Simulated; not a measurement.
# Cl2Y2C, PBE: a self-consistent calculation at fixed positions

Program: an electronic-structure code (development build), plane waves with its own PAW datasets. The cell is a known structure type with other elements put in, at an estimated volume. It was generated, and needn't be a real material.

## Input

Lengths are in Å, energies in eV and positions fractional. Keys for the starting density, mixing and convergence are left out.

```yaml
crystal:
  lattice:
    - [1.839078, 3.185372, 0.0]
    - [-1.839078, 3.185372, 0.0]
    - [0.0, 0.0, 9.245283]
  atoms:
    - { symbol: Cl, position: [0.3333, 0.3334, 0.8343] }
    - { symbol: Cl, position: [0.6667, 0.6666, 0.1657] }
    - { symbol: "Y", position: [0.3333, 0.3334, 0.35475] }
    - { symbol: "Y", position: [0.6667, 0.6666, 0.64525] }
    - { symbol: C, position: [0.0, 0.0, 0.5] }
kpoints:
  mp_grid: { grid: [6, 6, 2], shift: [0.0, 0.0, 0.5] }
magnetization:
  spin_polarized: false
scf:
  occupations: { method: cold, width: 0.0221 }
  lower_state_search: "off"
hamiltonian:
  pseudopotentials: { kind: paw }
  xc: pbe
basis:
  ecutwfc: 420
```

## Result

- Free energy: -10115.0193 eV per cell, -2023.0039 eV per atom (its zero depends on the PAW datasets)
- Energy extrapolated to zero smearing: -10115.0193 eV per cell
- Valence electrons: 40
- k-points at the start of the run: 21
- Spin: not polarised

Electrons near each atom are the smooth valence density's integral over a sphere (radii in Å: Cl 1.28, Y 1.40, C 1.06). The spheres may overlap, only waves up to 11 Å⁻¹ are summed, and the values aren't ionic charges.

| Atom | Electrons |
|---|---|
| Cl 1 | 6.27 |
| Cl 2 | 6.27 |
| Y 3 | 8.95 |
| Y 4 | 8.95 |
| C 5 | 3.68 |

Long-wave Fourier components of the smooth valence density, as its integral over the cell times exp(-iG·r), in electrons:

| h k l | d, Å | Re | Im |
|---|---|---|---|
| 0 0 1 | 9.245 | -9.45 | 0.00 |
| 0 0 2 | 4.623 | -5.42 | 0.00 |
| 0 1 0 | 3.185 | -6.76 | 0.00 |
| 1 1 0 | 3.185 | -6.75 | 0.00 |
| 1 0 0 | 3.185 | -6.75 | 0.00 |
| 0 0 3 | 3.082 | 0.10 | 0.00 |
| 0 1 1 | 3.012 | -2.95 | 0.00 |
| 0 1 -1 | 3.012 | 0.88 | 0.00 |
| 1 0 1 | 3.012 | -2.95 | 0.00 |
| 1 0 -1 | 3.012 | 0.88 | 0.00 |
| 1 1 1 | 3.012 | 0.88 | 0.00 |
| 1 1 -1 | 3.012 | -2.95 | 0.00 |
| 0 1 2 | 2.623 | 16.4 | 0.00 |
| 0 1 -2 | 2.623 | -7.10 | 0.00 |

This state isn't known to be the ground state.
